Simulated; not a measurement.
# IrCs2F6, PBE: a self-consistent calculation at fixed positions

Program: an electronic-structure code (development build), plane waves with its own PAW datasets. The cell is a known structure type with other elements put in, then strained and with its atoms displaced. It was generated, and needn't be a real material.

## Input

Lengths are in Å, energies in eV and positions fractional. Keys for the starting density, mixing and convergence are left out.

```yaml
crystal:
  lattice:
    - [3.081768, 5.177101, 0.085391]
    - [-3.183898, 5.236066, -0.030801]
    - [0.093274, 0.025301, 4.93081]
  atoms:
    - { symbol: Ir, position: [0.99947, 0.998058, 0.504342] }
    - { symbol: Cs, position: [0.659136, 0.673555, 0.226629] }
    - { symbol: Cs, position: [0.305515, 0.32652, 0.791056] }
    - { symbol: F, position: [0.196524, 0.102521, 0.276254] }
    - { symbol: F, position: [0.708031, 0.145568, 0.288397] }
    - { symbol: F, position: [0.135158, 0.654914, 0.209225] }
    - { symbol: F, position: [0.312267, 0.865372, 0.722055] }
    - { symbol: F, position: [0.846951, 0.876012, 0.681414] }
    - { symbol: F, position: [0.814077, 0.315388, 0.729921] }
kpoints:
  mp_grid: { grid: [4, 4, 4], shift: [0.0, 0.0, 0.0] }
magnetization:
  spin_polarized: false
scf:
  occupations: { method: fermi_dirac }
  lower_state_search: "off"
hamiltonian:
  pseudopotentials: { kind: paw }
  xc: pbe
basis:
  ecutwfc: 420
```

## Result

- Free energy: -28127.7729 eV per cell, -3125.3081 eV per atom (its zero depends on the PAW datasets)
- Energy extrapolated to zero smearing: -28127.6666 eV per cell
- Valence electrons: 77
- k-points at the start of the run: 36
- Spin: not polarised

Electrons near each atom are the smooth valence density's integral over a sphere (radii in Å: Ir 1.40, Cs 1.40, F 0.96). The spheres may overlap, only waves up to 11 Å⁻¹ are summed, and the values aren't ionic charges.

| Atom | Electrons |
|---|---|
| Ir 1 | 16.93 |
| Cs 2 | 6.73 |
| Cs 3 | 6.73 |
| F 4 | 6.74 |
| F 5 | 6.72 |
| F 6 | 6.63 |
| F 7 | 6.69 |
| F 8 | 6.95 |
| F 9 | 6.66 |

Long-wave Fourier components of the smooth valence density, as its integral over the cell times exp(-iG·r), in electrons:

| h k l | d, Å | Re | Im |
|---|---|---|---|
| 0 1 0 | 5.413 | 20.0 | -0.05 |
| 1 0 0 | 5.320 | 17.0 | -0.13 |
| 1 1 0 | 5.206 | 16.5 | 0.50 |
| 0 0 1 | 4.928 | -16.6 | -0.14 |
| 0 1 -1 | 3.694 | -18.2 | -0.13 |
| 1 0 1 | 3.685 | -13.7 | -3.83 |
| 1 1 1 | 3.598 | -10.5 | 2.62 |
| 0 1 1 | 3.596 | -15.5 | 1.38 |
| 1 1 -1 | 3.559 | -15.3 | -1.82 |
| 1 0 -1 | 3.550 | -10.4 | -3.82 |
| 1 -1 0 | 3.131 | 5.07 | -1.91 |
| 1 2 0 | 3.061 | 7.47 | -4.27 |
| 2 1 0 | 3.011 | 4.62 | 9.77 |
| 0 2 0 | 2.706 | 0.20 | -0.51 |

This state isn't known to be the ground state.
